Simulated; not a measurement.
# BTmRh3, PBE: a self-consistent calculation at fixed positions

Program: an electronic-structure code (development build), plane waves with its own PAW datasets. The cell matches entry 1511317 of the Crystallography Open Database, at 1.042 times its volume per atom.

## Input

Lengths are in Å, energies in eV and positions fractional. Keys for the starting density, mixing and convergence are left out.

```yaml
crystal:
  lattice:
    - [4.202777, 0.0, 0.0]
    - [0.0, 4.202777, 0.0]
    - [0.0, 0.0, 4.202777]
  atoms:
    - { symbol: B, position: [0.5, 0.5, 0.5] }
    - { symbol: Tm, position: [0.0, 0.0, 0.0] }
    - { symbol: Rh, position: [0.0, 0.5, 0.5] }
    - { symbol: Rh, position: [0.5, 0.0, 0.5] }
    - { symbol: Rh, position: [0.5, 0.5, 0.0] }
kpoints:
  mp_grid: { grid: [4, 4, 4], shift: [0.5, 0.5, 0.5] }
magnetization:
  spin_polarized: false
scf:
  occupations: { method: fermi_dirac }
  lower_state_search: "off"
hamiltonian:
  pseudopotentials: { kind: paw }
  xc: pbe
basis:
  ecutwfc: 420
```

## Result

- Free energy: -32279.0222 eV per cell, -6455.8044 eV per atom (its zero depends on the PAW datasets)
- Energy extrapolated to zero smearing: -32278.7427 eV per cell
- Valence electrons: 77
- k-points at the start of the run: 4
- Spin: not polarised

Electrons near each atom are the smooth valence density's integral over a sphere (radii in Å: B 1.15, Tm 1.40, Rh 1.40). The spheres may overlap, only waves up to 11 Å⁻¹ are summed, and the values aren't ionic charges.

| Atom | Electrons |
|---|---|
| B 1 | 3.38 |
| Tm 2 | 21.03 |
| Rh 3 | 16.38 |
| Rh 4 | 16.38 |
| Rh 5 | 16.38 |

Long-wave Fourier components of the smooth valence density, as its integral over the cell times exp(-iG·r), in electrons:

| h k l | d, Å | Re | Im |
|---|---|---|---|
| 0 0 1 | 4.203 | 3.20 | 0.00 |
| 0 1 0 | 4.203 | 3.20 | 0.00 |
| 1 0 0 | 4.203 | 3.20 | 0.00 |
| 0 1 1 | 2.972 | 6.33 | 0.00 |
| 0 1 -1 | 2.972 | 6.33 | 0.00 |
| 1 0 1 | 2.972 | 6.33 | 0.00 |
| 1 0 -1 | 2.972 | 6.33 | 0.00 |
| 1 1 0 | 2.972 | 6.33 | 0.00 |
| 1 -1 0 | 2.972 | 6.33 | 0.00 |
| 1 1 1 | 2.426 | 38.6 | 0.00 |
| 1 1 -1 | 2.426 | 38.6 | 0.00 |
| 1 -1 1 | 2.426 | 38.6 | 0.00 |
| 1 -1 -1 | 2.426 | 38.6 | 0.00 |
| 0 0 2 | 2.101 | 34.2 | 0.00 |

This state isn't known to be the ground state.
